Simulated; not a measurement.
# Hg2Pr2Cs2Se6, PBE: a self-consistent calculation at fixed positions

Program: an electronic-structure code (development build), plane waves with its own PAW datasets. The cell is strained, with displaced atoms. It was generated, and needn't be a real material.

## Input

Lengths are in Å, energies in eV and positions fractional. Keys for the starting density, mixing and convergence are left out.

```yaml
crystal:
  lattice:
    - [4.360265, 0.010964, -0.016553]
    - [2.160244, -7.873968, -0.011315]
    - [0.042901, -0.00434, -11.281814]
  atoms:
    - { symbol: Hg, position: [0.508845, 0.091359, 0.750313] }
    - { symbol: Hg, position: [0.585557, 0.980574, 0.265995] }
    - { symbol: Pr, position: [0.981571, 0.994703, 0.977428] }
    - { symbol: Pr, position: [0.023493, 0.991066, 0.528241] }
    - { symbol: Cs, position: [0.750686, 0.533442, 0.760821] }
    - { symbol: Cs, position: [0.271605, 0.50055, 0.236364] }
    - { symbol: Se, position: [0.328247, 0.232349, 0.921382] }
    - { symbol: Se, position: [0.576182, 0.765181, 0.468521] }
    - { symbol: Se, position: [0.654119, 0.736229, 0.066318] }
    - { symbol: Se, position: [0.391672, 0.247565, 0.57166] }
    - { symbol: Se, position: [0.155999, 0.888841, 0.746694] }
    - { symbol: Se, position: [0.953536, 0.105598, 0.250035] }
kpoints:
  mp_grid: { grid: [4, 3, 2], shift: [0.0, 0.5, 0.0] }
magnetization:
  spin_polarized: false
scf:
  occupations: { method: fermi_dirac }
  lower_state_search: "off"
hamiltonian:
  pseudopotentials: { kind: paw }
  xc: pbe
basis:
  ecutwfc: 420
```

## Result

- Free energy: -85661.6593 eV per cell, -7138.4716 eV per atom (its zero depends on the PAW datasets)
- Energy extrapolated to zero smearing: -85661.1532 eV per cell
- Valence electrons: 180
- k-points at the start of the run: 14
- Spin: not polarised

Electrons near each atom are the smooth valence density's integral over a sphere (radii in Å: Hg 1.40, Pr 1.40, Cs 1.40, Se 1.40). The spheres may overlap, only waves up to 11 Å⁻¹ are summed, and the values aren't ionic charges.

| Atom | Electrons |
|---|---|
| Hg 1 | 19.00 |
| Hg 2 | 18.88 |
| Pr 3 | 10.41 |
| Pr 4 | 10.51 |
| Cs 5 | 6.69 |
| Cs 6 | 6.69 |
| Se 7 | 15.31 |
| Se 8 | 15.04 |
| Se 9 | 14.97 |
| Se 10 | 15.17 |
| Se 11 | 15.28 |
| Se 12 | 15.53 |

Long-wave Fourier components of the smooth valence density, as its integral over the cell times exp(-iG·r), in electrons:

| h k l | d, Å | Re | Im |
|---|---|---|---|
| 0 0 1 | 11.282 | -2.24 | 8.71 |
| 0 1 0 | 7.879 | 66.9 | -4.70 |
| 0 1 1 | 6.462 | 9.71 | 0.55 |
| 0 1 -1 | 6.457 | -18.2 | -2.73 |
| 0 0 2 | 5.641 | -16.7 | -2.37 |
| 0 1 2 | 4.588 | -16.2 | 16.6 |
| 0 1 -2 | 4.585 | -27.0 | 6.90 |
| 1 0 0 | 4.208 | -28.9 | -1.36 |
| 1 1 0 | 4.197 | -23.9 | 3.05 |
| 1 0 1 | 3.952 | 35.3 | -3.56 |
| 1 1 1 | 3.943 | -10.9 | -1.22 |
| 0 2 0 | 3.940 | -0.17 | -13.3 |
| 1 0 -1 | 3.933 | -16.9 | 8.68 |
| 1 1 -1 | 3.924 | 2.55 | 0.92 |

This state isn't known to be the ground state.
